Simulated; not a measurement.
# H2N4In2, PBE: a self-consistent calculation at fixed positions

Program: an electronic-structure code (development build), plane waves with its own PAW datasets. The cell is a known structure type with other elements put in, then strained and with its atoms displaced. It was generated, and needn't be a real material.

## Input

Lengths are in Å, energies in eV and positions fractional. Keys for the starting density, mixing and convergence are left out.

```yaml
crystal:
  lattice:
    - [5.263134, 0.067805, 0.138217]
    - [0.058781, 4.559701, 0.063947]
    - [0.085926, 0.045857, 3.24016]
  atoms:
    - { symbol: H, position: [0.518896, 0.213012, 0.975086] }
    - { symbol: H, position: [0.016887, 0.785846, 0.501613] }
    - { symbol: "N", position: [0.641023, 0.014111, 0.023865] }
    - { symbol: "N", position: [0.139703, 0.993985, 0.499228] }
    - { symbol: "N", position: [0.350575, 0.485911, 0.983194] }
    - { symbol: "N", position: [0.856259, 0.531553, 0.493388] }
    - { symbol: In, position: [0.000733, 0.274854, 0.997911] }
    - { symbol: In, position: [0.506464, 0.724798, 0.480175] }
kpoints:
  mp_grid: { grid: [4, 4, 6], shift: [0.5, 0.5, 0.5] }
magnetization:
  spin_polarized: false
scf:
  occupations: { method: fermi_dirac }
  lower_state_search: "off"
hamiltonian:
  pseudopotentials: { kind: paw }
  xc: pbe
basis:
  ecutwfc: 420
```

## Result

- Free energy: -12755.6083 eV per cell, -1594.4510 eV per atom (its zero depends on the PAW datasets)
- Energy extrapolated to zero smearing: -12755.4981 eV per cell
- Valence electrons: 48
- k-points at the start of the run: 48
- Spin: not polarised

Electrons near each atom are the smooth valence density's integral over a sphere (radii in Å: H 0.66, N 1.02, In 1.40). The spheres may overlap, only waves up to 11 Å⁻¹ are summed, and the values aren't ionic charges.

| Atom | Electrons |
|---|---|
| H 1 | 0.86 |
| H 2 | 0.81 |
| N 3 | 4.88 |
| N 4 | 4.83 |
| N 5 | 4.77 |
| N 6 | 4.82 |
| In 7 | 11.95 |
| In 8 | 12.03 |

Long-wave Fourier components of the smooth valence density, as its integral over the cell times exp(-iG·r), in electrons:

| h k l | d, Å | Re | Im |
|---|---|---|---|
| 1 0 0 | 5.256 | 0.17 | 0.32 |
| 0 1 0 | 4.557 | -2.65 | 0.24 |
| 1 1 0 | 3.486 | -0.77 | -14.4 |
| 1 -1 0 | 3.402 | 0.68 | 14.3 |
| 0 0 1 | 3.236 | 0.00 | -1.11 |
| 1 0 1 | 2.822 | 5.97 | 0.55 |
| 1 0 -1 | 2.693 | 4.26 | -1.23 |
| 0 1 1 | 2.673 | 0.95 | -16.1 |
| 2 0 0 | 2.628 | 11.5 | -0.92 |
| 0 1 -1 | 2.605 | -1.01 | -14.6 |
| 1 1 1 | 2.440 | -2.50 | 8.78 |
| 1 -1 1 | 2.361 | -2.10 | 8.75 |
| 1 -1 -1 | 2.329 | -3.41 | 7.96 |
| 1 1 -1 | 2.309 | -0.96 | 7.55 |

This state isn't known to be the ground state.
